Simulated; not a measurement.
# ScTl, a composed functional: a self-consistent calculation at fixed positions

Program: an electronic-structure code (development build), plane waves with its own PAW datasets. The cell is a known structure type with other elements put in, then strained and with its atoms displaced. It was generated, and needn't be a real material.

## Input

Lengths are in Å, energies in eV and positions fractional. Keys for the starting density, mixing and convergence are left out.

```yaml
crystal:
  lattice:
    - [3.763478, 0.011065, -0.014144]
    - [0.011065, 3.779825, -0.000259]
    - [-0.014144, -0.000259, 3.798194]
  atoms:
    - { symbol: Sc, position: [0.058692, 0.985234, 0.031137] }
    - { symbol: Tl, position: [0.505127, 0.463919, 0.559803] }
kpoints:
  mp_grid: { grid: [5, 5, 5], shift: [0.0, 0.0, 0.0] }
magnetization:
  spin_polarized: false
scf:
  occupations: { method: fermi_dirac, width: 0.0286 }
  lower_state_search: "off"
hamiltonian:
  pseudopotentials: { kind: paw }
  xc:
    exchange: { pbe: { weight: 1.0, kappa: 0.99, mu: 0.1177 } }
    correlation: pbesol
basis:
  ecutwfc: 420
```

## Result

- Free energy: -13397.6930 eV per cell, -6698.8465 eV per atom (its zero depends on the PAW datasets)
- Energy extrapolated to zero smearing: -13397.6906 eV per cell
- Valence electrons: 24
- k-points at the start of the run: 63
- Spin: not polarised

Electrons near each atom are the smooth valence density's integral over a sphere (radii in Å: Sc 1.40, Tl 1.40). The spheres may overlap, only waves up to 11 Å⁻¹ are summed, and the values aren't ionic charges.

| Atom | Electrons |
|---|---|
| Sc 1 | 9.30 |
| Tl 2 | 11.35 |

Long-wave Fourier components of the smooth valence density, as its integral over the cell times exp(-iG·r), in electrons:

| h k l | d, Å | Re | Im |
|---|---|---|---|
| 0 0 1 | 3.798 | -0.72 | 1.72 |
| 0 1 0 | 3.780 | -0.98 | -1.25 |
| 1 0 0 | 3.763 | -1.66 | -2.41 |
| 1 0 -1 | 2.683 | 11.2 | 1.05 |
| 0 1 -1 | 2.679 | 10.3 | 5.00 |
| 0 1 1 | 2.679 | 11.5 | -1.47 |
| 1 1 0 | 2.675 | 11.3 | -0.38 |
| 1 0 1 | 2.663 | 10.2 | -5.37 |
| 1 -1 0 | 2.659 | 10.8 | -4.02 |
| 1 1 -1 | 2.192 | 0.92 | -2.76 |
| 1 -1 -1 | 2.184 | 0.11 | -1.73 |
| 1 1 1 | 2.181 | -0.19 | -1.31 |
| 1 -1 1 | 2.173 | 0.14 | -0.23 |
| 0 0 2 | 1.899 | 6.01 | -3.77 |

This state isn't known to be the ground state.
